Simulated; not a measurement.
# Ba2LaZn2, r2SCAN: a self-consistent calculation at fixed positions

Program: an electronic-structure code (development build), plane waves with its own PAW datasets. The cell is a known structure type with other elements put in, then strained and with its atoms displaced. It was generated, and needn't be a real material.

## Input

Lengths are in Å, energies in eV and positions fractional. Keys for the starting density, mixing and convergence are left out.

```yaml
crystal:
  lattice:
    - [0.002174, 4.999276, -0.081908]
    - [5.14254, 0.002174, 0.016428]
    - [2.551276, 2.60583, -6.416713]
  atoms:
    - { symbol: Ba, position: [0.77052, 0.263913, 0.481799] }
    - { symbol: Ba, position: [0.251511, 0.73154, 0.507627] }
    - { symbol: La, position: [0.981791, 0.008704, 0.001466] }
    - { symbol: Zn, position: [0.37589, 0.376722, 0.241117] }
    - { symbol: Zn, position: [0.613302, 0.619671, 0.75495] }
kpoints:
  mp_grid: { grid: [4, 4, 3], shift: [0.0, 0.5, 0.5] }
magnetization:
  spin_polarized: false
scf:
  occupations: { method: fermi_dirac }
  lower_state_search: "off"
hamiltonian:
  pseudopotentials: { kind: paw }
  xc: r2scan
basis:
  ecutwfc: 500
```

## Result

- Free energy: -24843.2044 eV per cell, -4968.6409 eV per atom (its zero depends on the PAW datasets)
- Energy extrapolated to zero smearing: -24843.1098 eV per cell
- Valence electrons: 55
- k-points at the start of the run: 24
- Spin: not polarised

Electrons near each atom are the smooth valence density's integral over a sphere (radii in Å: Ba 1.40, La 1.40, Zn 1.40). The spheres may overlap, only waves up to 11 Å⁻¹ are summed, and the values aren't ionic charges.

| Atom | Electrons |
|---|---|
| Ba 1 | 7.52 |
| Ba 2 | 7.51 |
| La 3 | 8.08 |
| Zn 4 | 11.23 |
| Zn 5 | 11.20 |

Long-wave Fourier components of the smooth valence density, as its integral over the cell times exp(-iG·r), in electrons:

| h k l | d, Å | Re | Im |
|---|---|---|---|
| 0 0 1 | 6.381 | -5.79 | -0.57 |
| 0 1 0 | 4.781 | -9.26 | -0.56 |
| 0 1 1 | 4.759 | -7.72 | -0.79 |
| 1 0 1 | 4.706 | -7.51 | 0.02 |
| 1 0 0 | 4.602 | -7.60 | 0.19 |
| 1 1 1 | 3.586 | 14.6 | 1.51 |
| 1 -1 0 | 3.582 | 14.6 | 2.00 |
| 1 0 2 | 3.293 | 15.7 | 1.15 |
| 0 1 -1 | 3.288 | 17.6 | -0.24 |
| 0 1 2 | 3.268 | 16.6 | 0.14 |
| 0 0 2 | 3.191 | -5.67 | -0.02 |
| 1 0 -1 | 3.188 | 14.6 | 0.88 |
| 1 -1 1 | 3.162 | 11.9 | 0.32 |
| 1 1 2 | 3.152 | 11.9 | 0.29 |

This state isn't known to be the ground state.
